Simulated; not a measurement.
# S2CuCr, LDA +U: a self-consistent calculation at fixed positions

Program: an electronic-structure code (development build), plane waves with its own PAW datasets. The cell is a slab in vacuum. It was generated, and needn't be a real material.

## Input

Lengths are in Å, energies in eV and positions fractional. Keys for the starting density, mixing and convergence are left out.

```yaml
crystal:
  lattice:
    - [3.50937, 0.0, 0.0]
    - [0.098405, 7.553596, 0.0]
    - [0.0, 0.0, 13.311711]
  atoms:
    - { symbol: S, position: [0.355872, 0.136034, 0.047693] }
    - { symbol: S, position: [0.334323, 0.690548, 0.069744] }
    - { symbol: Cu, position: [0.350878, 0.380828, 0.127193], spin: 1.0 }
    - { symbol: Cr, position: [0.846542, 0.935511, 0.066533], spin: 3.0 }
kpoints:
  mp_grid: { grid: [5, 3, 1], shift: [0.0, 0.0, 0.0] }
magnetization:
  spin_polarized: true
scf:
  occupations: { method: fermi_dirac }
hamiltonian:
  pseudopotentials: { kind: paw }
  xc: lda
  hubbard:
    projectors: all-electron-ortho-atomic
    sites:
      - { species: Cr, l: d, u: 5.68, j: 0.54 }
      - { species: Cu, l: d, u: 5.23, j: 0.95 }
basis:
  ecutwfc: 420
```

## Result

- Free energy: -11613.0855 eV per cell, -2903.2714 eV per atom (its zero depends on the PAW datasets)
- Energy extrapolated to zero smearing: -11613.0358 eV per cell
- Valence electrons: 45
- k-points at the start of the run: 8
- Spin: collinear
- Total spin moment of the cell: about 3.2 μB

Electrons near each atom are the smooth valence density's integral over a sphere (radii in Å: S 1.32, Cu 1.40, Cr 1.40). The spheres may overlap, only waves up to 11 Å⁻¹ are summed, and the values aren't ionic charges. The spin moments are the program's own, from other spheres that don't overlap.

| Atom | Electrons | Spin moment, μB |
|---|---|---|
| S 1 | 5.42 | -0.20 |
| S 2 | 5.11 | -0.34 |
| Cu 3 | 18.37 | -0.06 |
| Cr 4 | 13.10 | 3.31 |

Long-wave Fourier components of the smooth valence density, as the integral over the cell of the density times exp(-iG·r), in electrons:

| h k l | d, Å | Re | Im |
|---|---|---|---|
| 0 0 1 | 13.312 | 36.2 | -23.0 |
| 0 1 0 | 7.554 | 0.14 | -6.27 |
| 0 0 2 | 6.656 | 15.5 | -34.0 |
| 0 1 1 | 6.570 | -2.79 | 1.07 |
| 0 1 -1 | 6.570 | 8.70 | -7.72 |
| 0 1 2 | 4.994 | 2.07 | 7.23 |
| 0 1 -2 | 4.994 | 15.8 | -0.76 |
| 0 0 3 | 4.437 | -5.08 | -29.3 |
| 0 1 3 | 3.826 | 10.4 | 6.40 |
| 0 1 -3 | 3.826 | 15.0 | 10.4 |
| 0 2 0 | 3.777 | 5.27 | 17.4 |
| 0 2 1 | 3.633 | 16.8 | 9.90 |
| 0 2 -1 | 3.633 | -7.58 | 14.9 |
| 1 0 0 | 3.509 | -7.06 | -9.54 |

This state isn't known to be the ground state.
